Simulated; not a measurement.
# Hg2Cd2I2Se4, a composed functional: a self-consistent calculation at fixed positions

Program: an electronic-structure code (development build), plane waves with its own PAW datasets. The cell is a known structure type with other elements put in, at an estimated volume. It was generated, and needn't be a real material.

## Input

Lengths are in Å, energies in eV and positions fractional. Keys for the starting density, mixing and convergence are left out.

```yaml
crystal:
  lattice:
    - [0.0, 4.112973, 0.0]
    - [6.700751, -2.056487, 0.0]
    - [0.153599, 0.0, -9.999666]
  atoms:
    - { symbol: Hg, position: [0.28679, 0.57358, 0.31286] }
    - { symbol: Hg, position: [0.71321, 0.42642, 0.68714] }
    - { symbol: Cd, position: [0.0, 0.0, 0.5] }
    - { symbol: Cd, position: [0.0, 0.0, 0.0] }
    - { symbol: I, position: [0.36088, 0.72176, 0.9234] }
    - { symbol: I, position: [0.63912, 0.27824, 0.0766] }
    - { symbol: Se, position: [0.92128, 0.84256, 0.25835] }
    - { symbol: Se, position: [0.07872, 0.15744, 0.74165] }
    - { symbol: Se, position: [0.35803, 0.71606, 0.55798] }
    - { symbol: Se, position: [0.64197, 0.28394, 0.44202] }
kpoints:
  mp_grid: { grid: [3, 2, 1], shift: [0, 0, 0] }
magnetization:
  spin_polarized: false
scf:
  occupations: { method: fermi_dirac, width: 0.0177 }
hamiltonian:
  pseudopotentials: { kind: paw }
  xc: { preset: r2scan0, exx: 0.345 }
basis:
  ecutwfc: 500
```

## Result

The hybrid ran on the mesh above. Its free energy and density were then corrected to a 5×3×2 mesh, by adding the change that an r2SCAN run showed between the two meshes.

- Free energy: -81149.4997 eV per cell, -8114.9500 eV per atom (its zero depends on the PAW datasets)
- Valence electrons: 178
- k-points at the start of the run: 4
- Spin: not polarised

Electrons near each atom are the smooth valence density's integral over a sphere (radii in Å: Hg 1.40, Cd 1.40, I 1.40, Se 1.40). The spheres may overlap, only waves up to 11 Å⁻¹ are summed, and the values aren't ionic charges.

| Atom | Electrons |
|---|---|
| Hg 1 | 18.42 |
| Hg 2 | 18.42 |
| Cd 3 | 18.65 |
| Cd 4 | 18.63 |
| I 5 | 15.10 |
| I 6 | 15.10 |
| Se 7 | 14.95 |
| Se 8 | 14.95 |
| Se 9 | 14.90 |
| Se 10 | 14.90 |

Long-wave Fourier components of the smooth valence density, as its integral over the cell times exp(-iG·r), in electrons:

| h k l | d, Å | Re | Im |
|---|---|---|---|
| 0 0 1 | 10.000 | -16.4 | 0.00 |
| 0 1 0 | 6.700 | 8.84 | 0.00 |
| 0 1 1 | 5.606 | 26.9 | 0.00 |
| 0 1 -1 | 5.527 | -2.74 | 0.00 |
| 0 0 2 | 5.000 | 19.6 | 0.00 |
| 0 1 2 | 4.037 | 14.5 | 0.00 |
| 0 1 -2 | 3.978 | 44.9 | 0.00 |
| 1 -1 0 | 3.932 | 14.7 | 0.00 |
| 1 0 0 | 3.932 | 14.7 | 0.00 |
| 1 0 1 | 3.665 | 3.17 | 0.00 |
| 1 -1 -1 | 3.665 | 3.24 | 0.00 |
| 1 -1 1 | 3.654 | 1.32 | 0.00 |
| 1 0 -1 | 3.654 | 1.29 | 0.00 |
| 0 2 0 | 3.350 | -6.15 | 0.00 |

This state isn't known to be the ground state.
